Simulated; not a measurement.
# Rb3F5Tl, r2SCAN: a self-consistent calculation at fixed positions

Program: an electronic-structure code (development build), plane waves with its own PAW datasets. The cell is a crystal's, with a point defect. It was generated, and needn't be a real material.

## Input

Lengths are in Å, energies in eV and positions fractional. Keys for the starting density, mixing and convergence are left out.

```yaml
crystal:
  lattice:
    - [-0.111534, 6.365613, 0.066286]
    - [6.273099, -0.111534, -0.032571]
    - [3.1043, 3.079177, -4.841905]
  atoms:
    - { symbol: Rb, position: [0.515837, 0.504533, 0.999021] }
    - { symbol: F, position: [0.796949, 0.779714, 0.412961] }
    - { symbol: Rb, position: [0.763962, 0.268814, 0.503239] }
    - { symbol: Rb, position: [0.248803, 0.742878, 0.488398] }
    - { symbol: F, position: [0.99515, 0.304675, 0.000939] }
    - { symbol: F, position: [0.27848, 0.004315, 0.989156] }
    - { symbol: F, position: [0.001398, 0.704043, 0.991651] }
    - { symbol: F, position: [0.685317, 0.981619, 0.999132] }
    - { symbol: Tl, position: [0.002396, 0.018031, 0.988863] }
kpoints:
  mp_grid: { grid: [4, 4, 4], shift: [0.5, 0.5, 0.0] }
magnetization:
  spin_polarized: true
scf:
  occupations: { method: fermi_dirac }
hamiltonian:
  pseudopotentials: { kind: paw }
  xc: r2scan
total_charge: 1
basis:
  ecutwfc: 500
```

## Result

- Free energy: -25349.9573 eV per cell, -2816.6619 eV per atom (its zero depends on the PAW datasets)
- Energy extrapolated to zero smearing: -25349.9573 eV per cell
- Valence electrons: 74
- k-points at the start of the run: 32
- Spin: collinear, with every site's spin moment under 0.01 μB

Electrons near each atom are the smooth valence density's integral over a sphere (radii in Å: Rb 1.40, F 0.96, Tl 1.40). The spheres may overlap, only waves up to 11 Å⁻¹ are summed, and the values aren't ionic charges.

| Atom | Electrons |
|---|---|
| Rb 1 | 7.41 |
| F 2 | 6.75 |
| Rb 3 | 7.46 |
| Rb 4 | 7.45 |
| F 5 | 6.83 |
| F 6 | 6.89 |
| F 7 | 6.77 |
| F 8 | 6.76 |
| Tl 9 | 12.56 |

Long-wave Fourier components of the smooth valence density, as its integral over the cell times exp(-iG·r), in electrons:

| h k l | d, Å | Re | Im |
|---|---|---|---|
| 1 0 0 | 5.372 | 15.6 | 6.75 |
| 0 1 1 | 5.291 | 16.2 | -5.51 |
| 1 0 1 | 5.274 | 13.7 | -5.40 |
| 0 1 0 | 5.246 | 12.6 | 6.49 |
| 0 0 1 | 4.858 | 24.0 | -2.17 |
| 1 -1 0 | 4.546 | 2.39 | -0.53 |
| 1 1 1 | 4.389 | 1.37 | -1.02 |
| 1 -1 -1 | 3.355 | 10.1 | 2.95 |
| 1 -1 1 | 3.285 | 10.4 | -1.71 |
| 1 1 0 | 3.268 | 8.53 | -0.16 |
| 1 1 2 | 3.245 | 8.84 | -4.81 |
| 2 0 1 | 3.181 | 28.4 | -3.30 |
| 0 2 1 | 3.135 | 28.1 | 0.92 |
| 1 0 -1 | 2.910 | 5.93 | -4.41 |

This state isn't known to be the ground state.
